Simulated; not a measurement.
# NCd4, PBE: a self-consistent calculation at fixed positions

Program: an electronic-structure code (development build), plane waves with its own PAW datasets. The cell is a known structure type with other elements put in, at an estimated volume. It was generated, and needn't be a real material.

## Input

Lengths are in Å, energies in eV and positions fractional. Keys for the starting density, mixing and convergence are left out.

```yaml
crystal:
  lattice:
    - [4.575342, 0.0, 0.0]
    - [0.0, 4.575342, 0.0]
    - [0.0, 0.0, 4.575342]
  atoms:
    - { symbol: "N", position: [0.0, 0.0, 0.0] }
    - { symbol: Cd, position: [0.5, 0.5, 0.5] }
    - { symbol: Cd, position: [0.0, 0.5, 0.5] }
    - { symbol: Cd, position: [0.5, 0.0, 0.5] }
    - { symbol: Cd, position: [0.5, 0.5, 0.0] }
kpoints:
  mp_grid: { grid: [4, 4, 4], shift: [0.0, 0.0, 0.0] }
magnetization:
  spin_polarized: false
scf:
  occupations: { method: fermi_dirac }
  lower_state_search: "off"
hamiltonian:
  pseudopotentials: { kind: paw }
  xc: pbe
basis:
  ecutwfc: 420
```

## Result

- Free energy: -33390.3603 eV per cell, -6678.0721 eV per atom (its zero depends on the PAW datasets)
- Energy extrapolated to zero smearing: -33390.3040 eV per cell
- Valence electrons: 85
- k-points at the start of the run: 10
- Spin: not polarised

Electrons near each atom are the smooth valence density's integral over a sphere (radii in Å: N 1.02, Cd 1.40). The spheres may overlap, only waves up to 11 Å⁻¹ are summed, and the values aren't ionic charges.

| Atom | Electrons |
|---|---|
| N 1 | 4.23 |
| Cd 2 | 20.17 |
| Cd 3 | 19.11 |
| Cd 4 | 19.11 |
| Cd 5 | 19.11 |

Long-wave Fourier components of the smooth valence density, as its integral over the cell times exp(-iG·r), in electrons:

| h k l | d, Å | Re | Im |
|---|---|---|---|
| 0 0 1 | 4.575 | -28.7 | 0.00 |
| 0 1 0 | 4.575 | -28.7 | 0.00 |
| 1 0 0 | 4.575 | -28.7 | 0.00 |
| 0 1 1 | 3.235 | 3.57 | 0.00 |
| 0 1 -1 | 3.235 | 3.57 | 0.00 |
| 1 0 1 | 3.235 | 3.57 | 0.00 |
| 1 0 -1 | 3.235 | 3.57 | 0.00 |
| 1 1 0 | 3.235 | 3.57 | 0.00 |
| 1 -1 0 | 3.235 | 3.57 | 0.00 |
| 1 1 1 | 2.642 | 27.4 | 0.00 |
| 1 1 -1 | 2.642 | 27.4 | 0.00 |
| 1 -1 1 | 2.642 | 27.4 | 0.00 |
| 1 -1 -1 | 2.642 | 27.4 | 0.00 |
| 0 0 2 | 2.288 | 45.2 | 0.00 |

This state isn't known to be the ground state.
